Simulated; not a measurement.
# S2CoSc, PBE +U with spin-orbit coupling: a self-consistent calculation at fixed positions

Program: an electronic-structure code (development build), plane waves with its own PAW datasets. The cell is a known structure type with other elements put in, at an estimated volume. It was generated, and needn't be a real material.

## Input

Lengths are in Å, energies in eV and positions fractional. Keys for the starting density, mixing and convergence are left out.

```yaml
crystal:
  lattice:
    - [1.83917, 3.185533, 0.0]
    - [-1.83917, 3.185533, 0.0]
    - [0.0, 0.0, 6.008227]
  atoms:
    - { symbol: S, position: [0.3333, 0.3334, 0.776] }
    - { symbol: S, position: [0.6667, 0.6666, 0.2542] }
    - { symbol: Co, position: [0.3333, 0.3334, 0.4126], spin: 3, spin_axis: [0.5, 0.86603, 0.0] }
    - { symbol: Sc, position: [0.0, 0.0, 0.0] }
kpoints:
  mp_grid: { grid: [6, 6, 3], shift: [0.0, 0.0, 0.0] }
magnetization:
  noncollinear: true
  spin_orbit: true
scf:
  occupations: { method: fermi_dirac }
hamiltonian:
  pseudopotentials: { kind: paw_fr }
  xc: pbe
  hubbard:
    projectors: all-electron-ortho-atomic
    sites: [{ species: Co, l: d, u_eff: 2.48 }]
basis:
  ecutwfc: 420
```

## Result

- Free energy: -9070.0136 eV per cell, -2267.5034 eV per atom (its zero depends on the PAW datasets)
- Energy extrapolated to zero smearing: -9070.0108 eV per cell
- Valence electrons: 40
- k-points at the start of the run: 108
- Spin: spinor wavefunctions
- Total spin moment of the cell: about (1.0, 1.7, 0.0) μB

Electrons near each atom are the smooth valence density's integral over a sphere (radii in Å: S 1.32, Co 1.39, Sc 1.40). The spheres may overlap, only waves up to 11 Å⁻¹ are summed, and the values aren't ionic charges. The spin moments are the program's own, under a smooth weight round each atom that overlaps its neighbours', so an atom can show some of a neighbour's spin and they needn't add up to the total.

| Atom | Electrons | Spin moment (x, y, z), μB |
|---|---|---|
| S 1 | 5.58 | 0.03, 0.04, 0.00 |
| S 2 | 5.61 | 0.04, 0.07, 0.00 |
| Co 3 | 16.70 | 0.89, 1.54, 0.00 |
| Sc 4 | 9.69 | 0.00, 0.01, 0.00 |

Eigenvalues of the Hubbard occupation matrices (spin and orbital together):

- Co 3 3d: 0.11 0.11 0.86 0.93 0.93 0.94 0.97 0.97 0.98 0.98

Long-wave Fourier components of the smooth valence density, as its integral over the cell times exp(-iG·r), in electrons:

| h k l | d, Å | Re | Im |
|---|---|---|---|
| 0 0 1 | 6.008 | -3.36 | -8.13 |
| 1 0 0 | 3.186 | -2.82 | -11.2 |
| 0 1 0 | 3.186 | -2.83 | -11.2 |
| 1 1 0 | 3.186 | -2.82 | 11.2 |
| 0 0 2 | 3.004 | 6.83 | 12.2 |
| 1 0 1 | 2.814 | 9.49 | 11.8 |
| 1 0 -1 | 2.814 | 12.4 | 5.38 |
| 0 1 1 | 2.814 | 9.50 | 11.8 |
| 0 1 -1 | 2.814 | 12.4 | 5.37 |
| 1 1 1 | 2.814 | 12.4 | -5.38 |
| 1 1 -1 | 2.814 | 9.49 | -11.8 |
| 1 0 2 | 2.186 | 11.7 | -8.90 |
| 1 0 -2 | 2.186 | -4.95 | 0.71 |
| 0 1 2 | 2.186 | 11.7 | -8.90 |

This state isn't known to be the ground state.
